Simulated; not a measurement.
# Pt2CdSr2, r2SCAN with spin-orbit coupling: a self-consistent calculation at fixed positions

Program: an electronic-structure code (development build), plane waves with its own PAW datasets. The cell is strained, with displaced atoms. It was generated, and needn't be a real material.

## Input

Lengths are in Å, energies in eV and positions fractional. Keys for the starting density, mixing and convergence are left out.

```yaml
crystal:
  lattice:
    - [-2.099308, 2.925925, 4.452392]
    - [4.437489, 0.103357, 0.051781]
    - [2.233844, 3.032402, -4.454408]
  atoms:
    - { symbol: Pt, position: [0.735056, 0.498122, 0.739247] }
    - { symbol: Pt, position: [0.283587, 0.518255, 0.282145] }
    - { symbol: Cd, position: [0.029034, 0.004424, 0.02041] }
    - { symbol: Sr, position: [0.700798, 0.196514, 0.298563] }
    - { symbol: Sr, position: [0.286605, 0.812336, 0.688307] }
kpoints:
  mp_grid: { grid: [4, 5, 4], shift: [0.5, 0.0, 0.5] }
magnetization:
  noncollinear: true
  spin_orbit: true
scf:
  occupations: { method: fermi_dirac }
hamiltonian:
  pseudopotentials: { kind: paw_fr }
  xc: r2scan
basis:
  ecutwfc: 500
```

## Result

- Free energy: -40389.1250 eV per cell, -8077.8250 eV per atom (its zero depends on the PAW datasets)
- Energy extrapolated to zero smearing: -40389.0865 eV per cell
- Valence electrons: 76
- k-points at the start of the run: 40
- Spin: spinor wavefunctions, with every site's spin moment under 0.01 μB

Electrons near each atom are the smooth valence density's integral over a sphere (radii in Å: Pt 1.40, Cd 1.40, Sr 1.40). The spheres may overlap, only waves up to 11 Å⁻¹ are summed, and the values aren't ionic charges.

| Atom | Electrons |
|---|---|
| Pt 1 | 17.00 |
| Pt 2 | 17.06 |
| Cd 3 | 18.94 |
| Sr 4 | 8.11 |
| Sr 5 | 8.11 |

Long-wave Fourier components of the smooth valence density, as its integral over the cell times exp(-iG·r), in electrons:

| h k l | d, Å | Re | Im |
|---|---|---|---|
| 0 0 1 | 4.962 | 8.03 | -2.10 |
| 1 0 0 | 4.955 | 8.40 | -2.98 |
| 1 0 -1 | 4.478 | 34.3 | -0.63 |
| 0 1 0 | 4.011 | -6.85 | 0.83 |
| 1 -1 -1 | 3.937 | -8.04 | -1.95 |
| 0 1 1 | 3.636 | 8.52 | -3.09 |
| 1 -1 0 | 3.480 | 5.90 | -3.01 |
| 1 0 1 | 2.977 | 1.30 | -0.75 |
| 1 1 0 | 2.849 | 24.1 | -3.13 |
| 1 -1 -2 | 2.798 | 23.4 | 1.67 |
| 0 1 -1 | 2.774 | 20.5 | 0.86 |
| 2 -1 -1 | 2.723 | 21.5 | -2.13 |
| 1 0 -2 | 2.670 | 16.6 | 0.47 |
| 2 0 -1 | 2.667 | 14.9 | -2.50 |

This state isn't known to be the ground state.
